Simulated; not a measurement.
# Na8O8Hg4, RPBE: a self-consistent calculation at fixed positions

Program: an electronic-structure code (development build), plane waves with its own PAW datasets. The cell is a slab in vacuum. It was generated, and needn't be a real material.

## Input

Lengths are in Å, energies in eV and positions fractional. Keys for the starting density, mixing and convergence are left out.

```yaml
crystal:
  lattice:
    - [3.488724, 0.0, 0.0]
    - [-1.598945, -6.85866, 0.0]
    - [0.0, 0.0, 24.645378]
  atoms:
    - { symbol: Na, position: [0.372325, 0.665175, 0.024801] }
    - { symbol: Na, position: [0.345094, 0.774344, 0.151015] }
    - { symbol: Na, position: [0.467399, 0.938815, 0.30307] }
    - { symbol: Na, position: [0.522123, 0.039341, 0.432496] }
    - { symbol: Na, position: [0.692715, 0.42746, 0.118299] }
    - { symbol: Na, position: [0.835038, 0.564936, 0.256762] }
    - { symbol: Na, position: [0.842047, 0.669022, 0.383792] }
    - { symbol: Na, position: [0.921935, 0.817191, 0.522821] }
    - { symbol: O, position: [0.143707, 0.365312, 0.041946] }
    - { symbol: O, position: [0.199001, 0.422909, 0.184808] }
    - { symbol: O, position: [0.350686, 0.577798, 0.320959] }
    - { symbol: O, position: [0.353553, 0.681307, 0.447153] }
    - { symbol: O, position: [0.886094, 0.803163, 0.093027] }
    - { symbol: O, position: [0.997124, 0.89173, 0.228793] }
    - { symbol: O, position: [0.043153, 0.96925, 0.363826] }
    - { symbol: O, position: [0.055932, 0.13061, 0.498404] }
    - { symbol: Hg, position: [0.062403, 0.069379, 0.069284] }
    - { symbol: Hg, position: [0.115588, 0.172955, 0.202954] }
    - { symbol: Hg, position: [0.189526, 0.304001, 0.342876] }
    - { symbol: Hg, position: [0.181712, 0.383098, 0.481583] }
kpoints:
  mp_grid: { grid: [5, 3, 1], shift: [0.5, 0.0, 0.0] }
magnetization:
  spin_polarized: false
scf:
  occupations: { method: cold, width: 0.0321 }
  lower_state_search: "off"
hamiltonian:
  pseudopotentials: { kind: paw }
  xc: rpbe
basis:
  ecutwfc: 420
```

## Result

- Free energy: -71775.3215 eV per cell, -3588.7661 eV per atom (its zero depends on the PAW datasets)
- Energy extrapolated to zero smearing: -71775.3215 eV per cell
- Valence electrons: 200
- k-points at the start of the run: 8
- Spin: not polarised

Electrons near each atom are the smooth valence density's integral over a sphere (radii in Å: Na 1.40, O 0.95, Hg 1.40). The spheres may overlap, only waves up to 11 Å⁻¹ are summed, and the values aren't ionic charges.

| Atom | Electrons |
|---|---|
| Na 1 | 8.32 |
| Na 2 | 8.40 |
| Na 3 | 8.44 |
| Na 4 | 8.36 |
| Na 5 | 8.33 |
| Na 6 | 8.36 |
| Na 7 | 8.54 |
| Na 8 | 8.23 |
| O 9 | 5.50 |
| O 10 | 5.79 |
| O 11 | 5.62 |
| O 12 | 5.50 |
| O 13 | 5.66 |
| O 14 | 5.58 |
| O 15 | 5.52 |
| O 16 | 5.75 |
| Hg 17 | 18.78 |
| Hg 18 | 19.20 |
| Hg 19 | 18.69 |
| Hg 20 | 19.03 |

Long-wave Fourier components of the smooth valence density, as its integral over the cell times exp(-iG·r), in electrons:

| h k l | d, Å | Re | Im |
|---|---|---|---|
| 0 0 1 | 24.645 | -17.4 | -115 |
| 0 0 2 | 12.323 | 17.2 | -4.10 |
| 0 0 3 | 8.215 | -14.8 | -37.0 |
| 0 1 0 | 6.859 | 2.01 | -15.1 |
| 0 1 1 | 6.608 | -3.08 | 1.36 |
| 0 1 -1 | 6.608 | 19.1 | 5.91 |
| 0 0 4 | 6.161 | 11.2 | -12.8 |
| 0 1 2 | 5.993 | -2.03 | -7.26 |
| 0 1 -2 | 5.993 | -0.91 | 11.8 |
| 0 1 3 | 5.265 | -2.33 | 5.53 |
| 0 1 -3 | 5.265 | 0.04 | 10.6 |
| 0 0 5 | 4.929 | -18.4 | -12.1 |
| 0 1 4 | 4.583 | 1.52 | -9.65 |
| 0 1 -4 | 4.583 | -9.27 | 0.81 |

This state isn't known to be the ground state.
